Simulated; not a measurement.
# Se4I4As4, PBE: a self-consistent calculation at fixed positions

Program: an electronic-structure code (development build), plane waves with its own PAW datasets. The cell is disordered. It was generated, and needn't be a real material.

## Input

Lengths are in Å, energies in eV and positions fractional. Keys for the starting density, mixing and convergence are left out.

```yaml
crystal:
  lattice:
    - [6.445832, 0.027783, 0.952503]
    - [0.939328, 8.89976, 1.072667]
    - [-0.049435, -0.652074, 6.99823]
  atoms:
    - { symbol: Se, position: [0.285659, 0.195929, 0.484166] }
    - { symbol: Se, position: [0.66791, 0.668922, 0.354765] }
    - { symbol: Se, position: [0.085702, 0.813962, 0.902622] }
    - { symbol: Se, position: [0.584146, 0.757982, 0.847323] }
    - { symbol: I, position: [0.707021, 0.021923, 0.220824] }
    - { symbol: I, position: [0.914708, 0.448227, 0.735348] }
    - { symbol: I, position: [0.34356, 0.481158, 0.156825] }
    - { symbol: I, position: [0.75773, 0.08784, 0.728523] }
    - { symbol: As, position: [0.099003, 0.76601, 0.449116] }
    - { symbol: As, position: [0.897497, 0.339014, 0.283849] }
    - { symbol: As, position: [0.418338, 0.47938, 0.675298] }
    - { symbol: As, position: [0.176066, 0.159944, 0.937266] }
kpoints:
  mp_grid: { grid: [3, 2, 3], shift: [0.0, 0.0, 0.0] }
magnetization:
  spin_polarized: false
scf:
  occupations: { method: fermi_dirac }
  lower_state_search: "off"
hamiltonian:
  pseudopotentials: { kind: paw }
  xc: pbe
basis:
  ecutwfc: 420
```

## Result

- Free energy: -71342.6654 eV per cell, -5945.2221 eV per atom (its zero depends on the PAW datasets)
- Energy extrapolated to zero smearing: -71342.4306 eV per cell
- Valence electrons: 192
- k-points at the start of the run: 10
- Spin: not polarised

Electrons near each atom are the smooth valence density's integral over a sphere (radii in Å: Se 1.40, I 1.40, As 1.40). The spheres may overlap, only waves up to 11 Å⁻¹ are summed, and the values aren't ionic charges.

| Atom | Electrons |
|---|---|
| Se 1 | 14.57 |
| Se 2 | 14.56 |
| Se 3 | 14.53 |
| Se 4 | 14.53 |
| I 5 | 14.91 |
| I 6 | 14.93 |
| I 7 | 14.91 |
| I 8 | 14.92 |
| As 9 | 13.34 |
| As 10 | 13.39 |
| As 11 | 13.40 |
| As 12 | 13.37 |

Long-wave Fourier components of the smooth valence density, as its integral over the cell times exp(-iG·r), in electrons:

| h k l | d, Å | Re | Im |
|---|---|---|---|
| 0 1 0 | 8.943 | -9.68 | -0.98 |
| 0 0 1 | 6.961 | -4.86 | 9.78 |
| 1 0 0 | 6.405 | 6.79 | 4.45 |
| 1 1 0 | 5.538 | -0.86 | 4.14 |
| 0 1 1 | 5.517 | 8.28 | 7.90 |
| 0 1 -1 | 5.469 | 14.1 | 2.43 |
| 1 0 1 | 5.069 | 6.53 | 0.01 |
| 1 -1 0 | 4.929 | 19.1 | 20.6 |
| 1 1 1 | 4.620 | 12.5 | 3.09 |
| 0 2 0 | 4.471 | -8.32 | -7.60 |
| 1 0 -1 | 4.423 | -2.06 | -8.11 |
| 1 -1 1 | 4.227 | 8.61 | 14.0 |
| 1 1 -1 | 4.095 | 0.97 | -7.41 |
| 1 2 0 | 3.897 | -11.6 | 37.7 |

This state isn't known to be the ground state.
